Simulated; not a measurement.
# Ru3Cl12, PBE: a self-consistent calculation at fixed positions

Program: an electronic-structure code (development build), plane waves with its own PAW datasets. The cell is a crystal's, with a point defect. It was generated, and needn't be a real material.

## Input

Lengths are in Å, energies in eV and positions fractional. Keys for the starting density, mixing and convergence are left out.

```yaml
crystal:
  lattice:
    - [6.229774, -0.154323, 0.024318]
    - [-0.267235, 10.552632, 0.498578]
    - [0.021959, 0.259993, 5.54655]
  atoms:
    - { symbol: Ru, position: [0.737186, 0.743419, 0.534885] }
    - { symbol: Ru, position: [0.258054, 0.254327, 0.487764] }
    - { symbol: Ru, position: [0.76534, 0.751182, 0.9848] }
    - { symbol: Cl, position: [0.39314, 0.400686, 0.735427] }
    - { symbol: Cl, position: [0.579396, 0.592009, 0.233685] }
    - { symbol: Cl, position: [0.402282, 0.09486, 0.735822] }
    - { symbol: Cl, position: [0.584238, 0.907797, 0.237266] }
    - { symbol: Cl, position: [0.095888, 0.410052, 0.265981] }
    - { symbol: Cl, position: [0.891319, 0.595089, 0.765291] }
    - { symbol: Cl, position: [0.07393, 0.080901, 0.262802] }
    - { symbol: Cl, position: [0.90842, 0.906113, 0.768038] }
    - { symbol: Cl, position: [0.587533, 0.260297, 0.263977] }
    - { symbol: Cl, position: [0.446114, 0.766873, 0.726546] }
    - { symbol: Cl, position: [0.950998, 0.263007, 0.744635] }
    - { symbol: Cl, position: [0.034313, 0.746515, 0.260033] }
kpoints:
  mp_grid: { grid: [3, 2, 3], shift: [0.5, 0.0, 0.5] }
magnetization:
  spin_polarized: false
scf:
  occupations: { method: fermi_dirac }
  lower_state_search: "off"
hamiltonian:
  pseudopotentials: { kind: paw }
  xc: pbe
basis:
  ecutwfc: 420
```

## Result

- Free energy: -30594.3526 eV per cell, -2039.6235 eV per atom (its zero depends on the PAW datasets)
- Energy extrapolated to zero smearing: -30594.0919 eV per cell
- Valence electrons: 132
- k-points at the start of the run: 10
- Spin: not polarised

Electrons near each atom are the smooth valence density's integral over a sphere (radii in Å: Ru 1.40, Cl 1.28). The spheres may overlap, only waves up to 11 Å⁻¹ are summed, and the values aren't ionic charges.

| Atom | Electrons |
|---|---|
| Ru 1 | 15.47 |
| Ru 2 | 15.05 |
| Ru 3 | 15.59 |
| Cl 4 | 6.16 |
| Cl 5 | 6.19 |
| Cl 6 | 6.14 |
| Cl 7 | 6.13 |
| Cl 8 | 6.18 |
| Cl 9 | 6.34 |
| Cl 10 | 6.06 |
| Cl 11 | 6.37 |
| Cl 12 | 6.08 |
| Cl 13 | 6.35 |
| Cl 14 | 6.10 |
| Cl 15 | 6.28 |

Long-wave Fourier components of the smooth valence density, as the integral over the cell of the density times exp(-iG·r), in electrons:

| h k l | d, Å | Re | Im |
|---|---|---|---|
| 0 1 0 | 10.508 | -0.98 | 15.3 |
| 1 0 0 | 6.224 | 0.21 | 15.2 |
| 0 0 1 | 5.528 | -14.8 | 3.06 |
| 1 -1 0 | 5.478 | 45.8 | -0.65 |
| 0 2 0 | 5.254 | -43.7 | 2.70 |
| 1 1 0 | 5.240 | -45.1 | 0.23 |
| 0 1 1 | 5.094 | -3.39 | 15.3 |
| 0 1 -1 | 4.713 | 5.25 | 14.1 |
| 1 0 1 | 4.157 | 0.18 | 13.4 |
| 1 -2 0 | 4.119 | -1.85 | -13.1 |
| 1 0 -1 | 4.110 | 6.30 | 14.4 |
| 0 2 1 | 4.001 | 11.8 | -4.15 |
| 1 -1 -1 | 3.969 | -10.9 | -4.68 |
| 1 2 0 | 3.918 | 2.76 | -13.8 |

This state isn't known to be the ground state.
